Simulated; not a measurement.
# Al2SiEu2, PBE: a self-consistent calculation at fixed positions

Program: an electronic-structure code (development build), plane waves with its own PAW datasets. The cell is a crystal's, with a point defect. It was generated, and needn't be a real material.

## Input

Lengths are in Å, energies in eV and positions fractional. Keys for the starting density, mixing and convergence are left out.

```yaml
crystal:
  lattice:
    - [2.175585, 3.701605, 0.021149]
    - [-2.108712, 3.662996, -0.007169]
    - [0.056715, 0.016165, 8.599502]
  atoms:
    - { symbol: Al, position: [0.343942, 0.325638, 0.261134] }
    - { symbol: Al, position: [0.647367, 0.638173, 0.739317] }
    - { symbol: Si, position: [0.275267, 0.374146, 0.744406] }
    - { symbol: Eu, position: [0.921184, 0.022523, 0.008284] }
    - { symbol: Eu, position: [0.063745, 0.964834, 0.512482] }
kpoints:
  mp_grid: { grid: [5, 5, 2], shift: [0.0, 0.5, 0.5] }
magnetization:
  spin_polarized: false
scf:
  occupations: { method: fermi_dirac }
  lower_state_search: "off"
hamiltonian:
  pseudopotentials: { kind: paw }
  xc: pbe
basis:
  ecutwfc: 420
```

## Result

- Free energy: -19231.2296 eV per cell, -3846.2459 eV per atom (its zero depends on the PAW datasets)
- Energy extrapolated to zero smearing: -19230.3523 eV per cell
- Valence electrons: 44
- k-points at the start of the run: 25
- Spin: not polarised

Electrons near each atom are the smooth valence density's integral over a sphere (radii in Å: Al 1.40, Si 1.40, Eu 1.40). The spheres may overlap, only waves up to 11 Å⁻¹ are summed, and the values aren't ionic charges.

| Atom | Electrons |
|---|---|
| Al 1 | 1.81 |
| Al 2 | 2.31 |
| Si 3 | 3.41 |
| Eu 4 | 14.67 |
| Eu 5 | 14.75 |

Long-wave Fourier components of the smooth valence density, as its integral over the cell times exp(-iG·r), in electrons:

| h k l | d, Å | Re | Im |
|---|---|---|---|
| 0 0 1 | 8.599 | -0.46 | 3.88 |
| 0 0 2 | 4.299 | 19.7 | -3.41 |
| 1 0 0 | 3.732 | 18.9 | -0.86 |
| 1 1 0 | 3.682 | 19.9 | 3.18 |
| 0 1 0 | 3.674 | 19.7 | -0.45 |
| 1 0 1 | 3.440 | 0.46 | 9.36 |
| 1 0 -1 | 3.407 | -1.20 | 9.20 |
| 0 1 -1 | 3.390 | 0.77 | -2.85 |
| 1 1 1 | 3.389 | 0.19 | 5.22 |
| 1 1 -1 | 3.380 | -0.96 | 5.88 |
| 0 1 1 | 3.367 | -0.19 | -4.72 |
| 0 0 3 | 2.866 | 0.43 | -0.08 |
| 1 0 2 | 2.837 | 16.6 | -0.51 |
| 0 1 -2 | 2.806 | 18.3 | 3.46 |

This state isn't known to be the ground state.
